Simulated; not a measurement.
# Pd2Te2, a composed functional: a self-consistent calculation at fixed positions

Program: an electronic-structure code (development build), plane waves with its own PAW datasets. The cell is a known structure type with other elements put in, at an estimated volume. It was generated, and needn't be a real material.

## Input

Lengths are in Å, energies in eV and positions fractional. Keys for the starting density, mixing and convergence are left out.

```yaml
crystal:
  lattice:
    - [3.94391773, 0.0, 0.0]
    - [-1.97195886, 3.41553445, 0.0]
    - [-1.97195886, 1.13851182, 6.62793161]
  atoms:
    - { symbol: Pd, position: [0.37, 0.63, 0.11] }
    - { symbol: Pd, position: [0.63, 0.37, 0.89] }
    - { symbol: Te, position: [0.098, 0.902, 0.294] }
    - { symbol: Te, position: [0.902, 0.098, 0.706] }
kpoints:
  mp_grid: { grid: [5, 5, 3], shift: [0.5, 0.5, 0.0] }
magnetization:
  spin_polarized: false
scf:
  occupations: { method: fermi_dirac, width: 0.0254 }
  lower_state_search: "off"
hamiltonian:
  pseudopotentials: { kind: paw }
  xc:
    exchange: { pbe: { weight: 1.0, kappa: 0.46, mu: 0.2644 } }
    correlation: { pbe: { weight: 1.0, beta: 0.0606 } }
basis:
  ecutwfc: 420
```

## Result

- Free energy: -27999.8166 eV per cell, -6999.9541 eV per atom (its zero depends on the PAW datasets)
- Energy extrapolated to zero smearing: -27999.8154 eV per cell
- Valence electrons: 68
- k-points at the start of the run: 24
- Spin: not polarised

Electrons near each atom are the smooth valence density's integral over a sphere (radii in Å: Pd 1.40, Te 1.40). The spheres may overlap, only waves up to 11 Å⁻¹ are summed, and the values aren't ionic charges.

| Atom | Electrons |
|---|---|
| Pd 1 | 17.48 |
| Pd 2 | 17.48 |
| Te 3 | 14.13 |
| Te 4 | 14.13 |

Long-wave Fourier components of the smooth valence density, as the integral over the cell of the density times exp(-iG·r), in electrons:

| h k l | d, Å | Re | Im |
|---|---|---|---|
| 0 0 1 | 6.628 | 17.5 | 0.00 |
| 0 1 0 | 3.366 | -0.59 | 0.00 |
| 1 -1 -1 | 3.366 | -0.60 | 0.00 |
| 1 0 0 | 3.366 | -0.59 | 0.00 |
| 0 0 2 | 3.314 | -12.6 | 0.00 |
| 0 1 1 | 3.230 | 5.10 | 0.00 |
| 1 0 -1 | 3.230 | 5.10 | 0.00 |
| 1 -1 0 | 3.230 | 5.10 | 0.00 |
| 0 1 -1 | 2.815 | -35.6 | 0.00 |
| 1 -1 -2 | 2.815 | -35.6 | 0.00 |
| 1 0 1 | 2.815 | -35.6 | 0.00 |
| 0 1 2 | 2.591 | -4.20 | 0.00 |
| 1 0 -2 | 2.591 | -4.20 | 0.00 |
| 1 -1 1 | 2.591 | -4.17 | 0.00 |

This state isn't known to be the ground state.
